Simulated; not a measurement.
# Bi2Y2F12, a composed functional: a self-consistent calculation at fixed positions

Program: an electronic-structure code (development build), plane waves with its own PAW datasets. The cell is a known structure type with other elements put in, at an estimated volume. It was generated, and needn't be a real material.

## Input

Lengths are in Å, energies in eV and positions fractional. Keys for the starting density, mixing and convergence are left out.

```yaml
crystal:
  lattice:
    - [5.058428, 0.0, 0.0]
    - [0.0, 5.058428, 0.0]
    - [0.0, 0.0, 9.706245]
  atoms:
    - { symbol: Bi, position: [0.0, 0.0, 0.25] }
    - { symbol: Bi, position: [0.0, 0.0, 0.75] }
    - { symbol: "Y", position: [0.5, 0.5, 0.0] }
    - { symbol: "Y", position: [0.5, 0.5, 0.5] }
    - { symbol: F, position: [0.29, 0.71, 0.25] }
    - { symbol: F, position: [0.71, 0.71, 0.75] }
    - { symbol: F, position: [0.71, 0.29, 0.25] }
    - { symbol: F, position: [0.29, 0.29, 0.75] }
    - { symbol: F, position: [0.28, 0.13, 0.11] }
    - { symbol: F, position: [0.13, 0.72, 0.89] }
    - { symbol: F, position: [0.72, 0.87, 0.11] }
    - { symbol: F, position: [0.87, 0.28, 0.89] }
    - { symbol: F, position: [0.72, 0.13, 0.61] }
    - { symbol: F, position: [0.87, 0.72, 0.39] }
    - { symbol: F, position: [0.28, 0.87, 0.61] }
    - { symbol: F, position: [0.13, 0.28, 0.39] }
kpoints:
  mp_grid: { grid: [4, 4, 2], shift: [0.0, 0.0, 0.5] }
magnetization:
  spin_polarized: false
scf:
  occupations: { method: fermi_dirac }
  lower_state_search: "off"
hamiltonian:
  pseudopotentials: { kind: paw }
  xc: { exchange: slater, correlation: lda }
basis:
  ecutwfc: 420
```

## Result

- Free energy: -41197.1688 eV per cell, -2574.8231 eV per atom (its zero depends on the PAW datasets)
- Energy extrapolated to zero smearing: -41197.1688 eV per cell
- Valence electrons: 136
- k-points at the start of the run: 6
- Spin: not polarised

Electrons near each atom are the smooth valence density's integral over a sphere (radii in Å: Bi 1.40, Y 1.40, F 0.96). The spheres may overlap, only waves up to 11 Å⁻¹ are summed, and the values aren't ionic charges.

| Atom | Electrons |
|---|---|
| Bi 1 | 13.23 |
| Bi 2 | 13.23 |
| Y 3 | 8.43 |
| Y 4 | 8.43 |
| F 5 | 6.70 |
| F 6 | 6.70 |
| F 7 | 6.70 |
| F 8 | 6.70 |
| F 9 | 6.71 |
| F 10 | 6.71 |
| F 11 | 6.71 |
| F 12 | 6.71 |
| F 13 | 6.71 |
| F 14 | 6.71 |
| F 15 | 6.71 |
| F 16 | 6.71 |

Long-wave Fourier components of the smooth valence density, as its integral over the cell times exp(-iG·r), in electrons:

| h k l | d, Å | Re | Im |
|---|---|---|---|
| 0 1 0 | 5.058 | 13.8 | 0.00 |
| 1 0 0 | 5.058 | 13.8 | 0.00 |
| 0 0 2 | 4.853 | -23.6 | 0.00 |
| 1 1 0 | 3.577 | 25.9 | 0.00 |
| 1 -1 0 | 3.577 | 25.9 | 0.00 |
| 0 1 2 | 3.502 | -21.8 | -20.3 |
| 0 1 -2 | 3.502 | -21.8 | 20.3 |
| 1 0 2 | 3.502 | -21.8 | 20.3 |
| 1 0 -2 | 3.502 | -21.8 | -20.3 |
| 1 1 1 | 3.356 | 0.00 | -0.53 |
| 1 1 -1 | 3.356 | 0.00 | 0.53 |
| 1 -1 1 | 3.356 | 0.00 | 0.53 |
| 1 -1 -1 | 3.356 | 0.00 | -0.53 |
| 1 1 2 | 2.879 | -7.49 | 0.00 |

This state isn't known to be the ground state.
